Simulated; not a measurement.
# Co2N4C2, PBEsol with spin-orbit coupling: a self-consistent calculation at fixed positions

Program: an electronic-structure code (development build), plane waves with its own PAW datasets. The cell is strained, with displaced atoms. It was generated, and needn't be a real material.

## Input

Lengths are in Å, energies in eV and positions fractional. Keys for the starting density, mixing and convergence are left out.

```yaml
crystal:
  lattice:
    - [1.637612, 2.840904, 0.001745]
    - [-1.642664, 2.843821, -0.000946]
    - [0.007865, 0.001347, 9.574931]
  atoms:
    - { symbol: Co, position: [0.057593, 0.03971, 0.505959], spin: 3, spin_axis: [0.49941, 0.86637, 0.00053] }
    - { symbol: Co, position: [0.009705, 0.998519, 0.006997], spin: 3, spin_axis: [0.49941, 0.86637, 0.00053] }
    - { symbol: "N", position: [0.676947, 0.657391, 0.380988] }
    - { symbol: "N", position: [0.335391, 0.345234, 0.882547] }
    - { symbol: "N", position: [0.654155, 0.666724, 0.120914] }
    - { symbol: "N", position: [0.341927, 0.333492, 0.612105] }
    - { symbol: C, position: [0.680068, 0.647367, 0.243237] }
    - { symbol: C, position: [0.300567, 0.375339, 0.73437] }
kpoints:
  mp_grid: { grid: [6, 6, 2], shift: [0.0, 0.0, 0.5] }
magnetization:
  noncollinear: true
  spin_orbit: true
scf:
  occupations: { method: fermi_dirac }
hamiltonian:
  pseudopotentials: { kind: paw_fr }
  xc: pbesol
basis:
  ecutwfc: 420
```

## Result

- Free energy: -12189.3857 eV per cell, -1523.6732 eV per atom (its zero depends on the PAW datasets)
- Energy extrapolated to zero smearing: -12189.2532 eV per cell
- Valence electrons: 62
- k-points at the start of the run: 72
- Spin: spinor wavefunctions
- Total spin moment of the cell: about (0.0, 0.0, 0.0) μB

Electrons near each atom are the smooth valence density's integral over a sphere (radii in Å: Co 1.39, N 1.02, C 1.06). The spheres may overlap, only waves up to 11 Å⁻¹ are summed, and the values aren't ionic charges. The spin moments are the program's own, under a smooth weight round each atom that overlaps its neighbours', so an atom can show some of a neighbour's spin and they needn't add up to the total.

| Atom | Electrons | Spin moment (x, y, z), μB |
|---|---|---|
| Co 1 | 16.49 | 0.21, -0.48, -2.07 |
| Co 2 | 16.28 | -0.21, 0.47, 2.10 |
| N 3 | 5.10 | 0.02, -0.04, -0.16 |
| N 4 | 4.91 | -0.01, 0.03, 0.12 |
| N 5 | 5.44 | -0.01, 0.03, 0.12 |
| N 6 | 5.45 | 0.02, -0.04, -0.17 |
| C 7 | 5.12 | 0.00, -0.01, -0.02 |
| C 8 | 4.85 | 0.00, 0.00, 0.00 |

Long-wave Fourier components of the smooth valence density, as the integral over the cell of the density times exp(-iG·r), in electrons:

| h k l | d, Å | Re | Im |
|---|---|---|---|
| 0 0 1 | 9.575 | -0.35 | -0.36 |
| 0 0 2 | 4.787 | 25.1 | -3.10 |
| 0 0 3 | 3.192 | -0.07 | 0.22 |
| 0 1 0 | 2.843 | 14.5 | -2.64 |
| 1 1 0 | 2.842 | 14.4 | -7.55 |
| 1 0 0 | 2.839 | 15.3 | -5.03 |
| 0 1 -1 | 2.727 | -9.59 | 3.75 |
| 1 1 1 | 2.725 | -8.09 | 5.90 |
| 0 1 1 | 2.725 | 10.5 | 3.33 |
| 1 1 -1 | 2.725 | 13.0 | 5.73 |
| 1 0 1 | 2.723 | 11.4 | 3.76 |
| 1 0 -1 | 2.721 | -10.1 | 3.51 |
| 0 1 -2 | 2.446 | 23.7 | -1.41 |
| 1 1 2 | 2.444 | 20.6 | -8.14 |

This state isn't known to be the ground state.
